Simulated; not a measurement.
# O2RbLa, a composed functional: a self-consistent calculation at fixed positions

Program: an electronic-structure code (development build), plane waves with its own PAW datasets. The cell is a known structure type with other elements put in, at an estimated volume. It was generated, and needn't be a real material.

## Input

Lengths are in Å, energies in eV and positions fractional. Keys for the starting density, mixing and convergence are left out.

```yaml
crystal:
  lattice:
    - [1.824691, 3.160456, 0.0]
    - [-1.824691, 3.160456, 0.0]
    - [0.0, -2.106967, 6.615247]
  atoms:
    - { symbol: O, position: [0.22, 0.22, 0.66] }
    - { symbol: O, position: [0.78, 0.78, 0.34] }
    - { symbol: Rb, position: [0.0, 0.0, 0.0] }
    - { symbol: La, position: [0.5, 0.5, 0.5] }
kpoints:
  mp_grid: { grid: [6, 6, 3], shift: [0.0, 0.0, 0.5] }
magnetization:
  spin_polarized: false
scf:
  occupations: { method: fermi_dirac }
  lower_state_search: "off"
hamiltonian:
  pseudopotentials: { kind: paw }
  xc: { exchange: r2scan, correlation: pbesol }
basis:
  ecutwfc: 500
```

## Result

- Free energy: -10705.2117 eV per cell, -2676.3029 eV per atom (its zero depends on the PAW datasets)
- Energy extrapolated to zero smearing: -10705.2117 eV per cell
- Valence electrons: 32
- k-points at the start of the run: 34
- Spin: not polarised

Electrons near each atom are the smooth valence density's integral over a sphere (radii in Å: O 0.95, Rb 1.40, La 1.40). The spheres may overlap, only waves up to 11 Å⁻¹ are summed, and the values aren't ionic charges.

| Atom | Electrons |
|---|---|
| O 1 | 5.74 |
| O 2 | 5.74 |
| Rb 3 | 7.49 |
| La 4 | 8.42 |

Long-wave Fourier components of the smooth valence density, as its integral over the cell times exp(-iG·r), in electrons:

| h k l | d, Å | Re | Im |
|---|---|---|---|
| 0 0 1 | 6.615 | -7.62 | 0.00 |
| 0 0 2 | 3.308 | 5.12 | 0.00 |
| 0 1 0 | 3.121 | 1.85 | 0.00 |
| 1 1 -1 | 3.121 | 1.85 | 0.00 |
| 1 0 0 | 3.121 | 1.85 | 0.00 |
| 0 1 -1 | 3.011 | -0.37 | 0.00 |
| 1 1 0 | 3.011 | -0.37 | 0.00 |
| 1 0 -1 | 3.011 | -0.37 | 0.00 |
| 0 1 1 | 2.666 | 13.1 | 0.00 |
| 1 0 1 | 2.666 | 13.1 | 0.00 |
| 1 1 -2 | 2.666 | 13.1 | 0.00 |
| 1 1 1 | 2.472 | 6.63 | 0.00 |
| 0 1 -2 | 2.472 | 6.63 | 0.00 |
| 1 0 -2 | 2.472 | 6.63 | 0.00 |

This state isn't known to be the ground state.
